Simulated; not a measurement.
# Sn3Ni3Tm3, PBE: a self-consistent calculation at fixed positions

Program: an electronic-structure code (development build), plane waves with its own PAW datasets. The cell is a known structure type with other elements put in, at an estimated volume. It was generated, and needn't be a real material.

## Input

Lengths are in Å, energies in eV and positions fractional. Keys for the starting density, mixing and convergence are left out.

```yaml
crystal:
  lattice:
    - [3.70685243, 6.42045391, 0.0]
    - [-3.70685243, 6.42045391, 0.0]
    - [0.0, 0.0, 3.62963712]
  atoms:
    - { symbol: Sn, position: [0.7349, 0.2651, 0.5] }
    - { symbol: Sn, position: [0.2651, 0.0, 0.5] }
    - { symbol: Sn, position: [0.0, 0.7349, 0.5] }
    - { symbol: Ni, position: [0.3333, 0.3334, 0.5], spin: 2.0 }
    - { symbol: Ni, position: [0.6667, 0.6666, 0.5], spin: 2.0 }
    - { symbol: Tm, position: [0.40225, 0.59775, 0.0], spin: 2.0 }
    - { symbol: Tm, position: [0.59775, 0.0, 0.0], spin: 2.0 }
    - { symbol: Tm, position: [0.0, 0.40225, 0.0], spin: 2.0 }
    - { symbol: Ni, position: [0.0, 0.0, 0.0], spin: 2.0 }
kpoints:
  mp_grid: { grid: [3, 3, 5], shift: [0.0, 0.0, 0.0] }
magnetization:
  spin_polarized: true
scf:
  occupations: { method: fermi_dirac, width: 0.1002 }
hamiltonian:
  pseudopotentials: { kind: paw }
  xc: pbe
basis:
  ecutwfc: 420
```

## Result

- Free energy: -74331.6347 eV per cell, -8259.0705 eV per atom (its zero depends on the PAW datasets)
- Energy extrapolated to zero smearing: -74331.2657 eV per cell
- Valence electrons: 165
- k-points at the start of the run: 23 (the crystal's symmetry wasn't imposed)
- Spin: collinear
- Total spin moment of the cell: about 4.5 μB

Electrons near each atom are the smooth valence density's integral over a sphere (radii in Å: Sn 1.40, Ni 1.38, Tm 1.40). The spheres may overlap, only waves up to 11 Å⁻¹ are summed, and the values aren't ionic charges. The spin moments are the program's own, from other spheres that don't overlap.

| Atom | Electrons | Spin moment, μB |
|---|---|---|
| Sn 1 | 12.45 | 0.01 |
| Sn 2 | 12.45 | 0.01 |
| Sn 3 | 12.45 | 0.01 |
| Ni 4 | 17.60 | 0.06 |
| Ni 5 | 17.60 | 0.06 |
| Tm 6 | 20.93 | 1.46 |
| Tm 7 | 20.93 | 1.46 |
| Tm 8 | 20.93 | 1.46 |
| Ni 9 | 17.69 | 0.01 |

Long-wave Fourier components of the smooth valence density, as the integral over the cell of the density times exp(-iG·r), in electrons:

| h k l | d, Å | Re | Im |
|---|---|---|---|
| 0 1 0 | 6.420 | -3.31 | 0.00 |
| 1 0 0 | 6.420 | -3.29 | 0.00 |
| 1 1 0 | 6.420 | -3.29 | 0.00 |
| 1 -1 0 | 3.707 | 10.7 | 15.8 |
| 1 2 0 | 3.707 | 10.7 | 15.8 |
| 2 1 0 | 3.707 | 10.7 | -15.8 |
| 0 0 1 | 3.630 | 8.85 | 0.00 |
| 0 2 0 | 3.210 | 19.0 | 0.00 |
| 2 0 0 | 3.210 | 18.9 | 0.00 |
| 2 2 0 | 3.210 | 18.9 | 0.00 |
| 0 1 1 | 3.160 | 10.8 | 0.00 |
| 0 1 -1 | 3.160 | 10.8 | 0.00 |
| 1 0 1 | 3.160 | 10.8 | 0.00 |
| 1 0 -1 | 3.160 | 10.8 | 0.00 |

This state isn't known to be the ground state. An open f shell has many self-consistent states, and a run often ends in a higher one.
